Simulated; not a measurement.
# V4Rb4O4, r2SCAN: a self-consistent calculation at fixed positions

Program: an electronic-structure code (development build), plane waves with its own PAW datasets. The cell is a known structure type with other elements put in, at an estimated volume. It was generated, and needn't be a real material.

## Input

Lengths are in Å, energies in eV and positions fractional. Keys for the starting density, mixing and convergence are left out.

```yaml
crystal:
  lattice:
    - [0.0, 0.0, 5.76369287]
    - [4.73084937, -4.73084937, 2.88184644]
    - [4.73084937, 4.73084937, -2.88184644]
  atoms:
    - { symbol: V, position: [0.1354, 0.0, 0.2708] }
    - { symbol: V, position: [0.1354, 0.7292, 0.0] }
    - { symbol: V, position: [0.8646, 0.0, 0.7292] }
    - { symbol: V, position: [0.8646, 0.2708, 0.0] }
    - { symbol: Rb, position: [0.1923, 0.3077, 0.6923] }
    - { symbol: Rb, position: [0.5, 0.3077, 0.3077] }
    - { symbol: Rb, position: [0.8077, 0.6923, 0.3077] }
    - { symbol: Rb, position: [0.5, 0.6923, 0.6923] }
    - { symbol: O, position: [0.0, 0.2697, 0.2697] }
    - { symbol: O, position: [0.2697, 0.7303, 0.2697] }
    - { symbol: O, position: [0.0, 0.7303, 0.7303] }
    - { symbol: O, position: [0.7303, 0.2697, 0.7303] }
kpoints:
  mp_grid: { grid: [4, 3, 3], shift: [0.0, 0.0, 0.0] }
magnetization:
  spin_polarized: false
scf:
  occupations: { method: fermi_dirac }
  lower_state_search: "off"
hamiltonian:
  pseudopotentials: { kind: paw }
  xc: r2scan
basis:
  ecutwfc: 500
```

## Result

- Free energy: -27054.0312 eV per cell, -2254.5026 eV per atom (its zero depends on the PAW datasets)
- Energy extrapolated to zero smearing: -27053.7395 eV per cell
- Valence electrons: 112
- k-points at the start of the run: 14
- Spin: not polarised

Electrons near each atom are the smooth valence density's integral over a sphere (radii in Å: V 1.40, Rb 1.40, O 0.95). The spheres may overlap, only waves up to 11 Å⁻¹ are summed, and the values aren't ionic charges.

| Atom | Electrons |
|---|---|
| V 1 | 12.92 |
| V 2 | 12.92 |
| V 3 | 12.92 |
| V 4 | 12.92 |
| Rb 5 | 7.52 |
| Rb 6 | 7.52 |
| Rb 7 | 7.52 |
| Rb 8 | 7.52 |
| O 9 | 5.82 |
| O 10 | 5.82 |
| O 11 | 5.82 |
| O 12 | 5.82 |

Long-wave Fourier components of the smooth valence density, as its integral over the cell times exp(-iG·r), in electrons:

| h k l | d, Å | Re | Im |
|---|---|---|---|
| 0 0 1 | 6.690 | 7.14 | 0.00 |
| 0 1 0 | 6.690 | 7.14 | 0.00 |
| 1 0 -1 | 4.922 | 29.6 | 0.00 |
| 1 1 0 | 4.922 | 29.6 | 0.00 |
| 1 1 -1 | 4.922 | 29.6 | 0.00 |
| 1 0 0 | 4.922 | 29.6 | 0.00 |
| 0 1 1 | 4.731 | -1.99 | 0.00 |
| 0 1 -1 | 4.731 | -1.99 | 0.00 |
| 1 0 -2 | 3.411 | -2.83 | 0.00 |
| 1 1 -2 | 3.411 | -2.83 | 0.00 |
| 1 2 0 | 3.411 | -2.83 | 0.00 |
| 1 2 -1 | 3.411 | -2.83 | 0.00 |
| 1 0 1 | 3.411 | -2.83 | 0.00 |
| 1 1 1 | 3.411 | -2.83 | 0.00 |

This state isn't known to be the ground state.
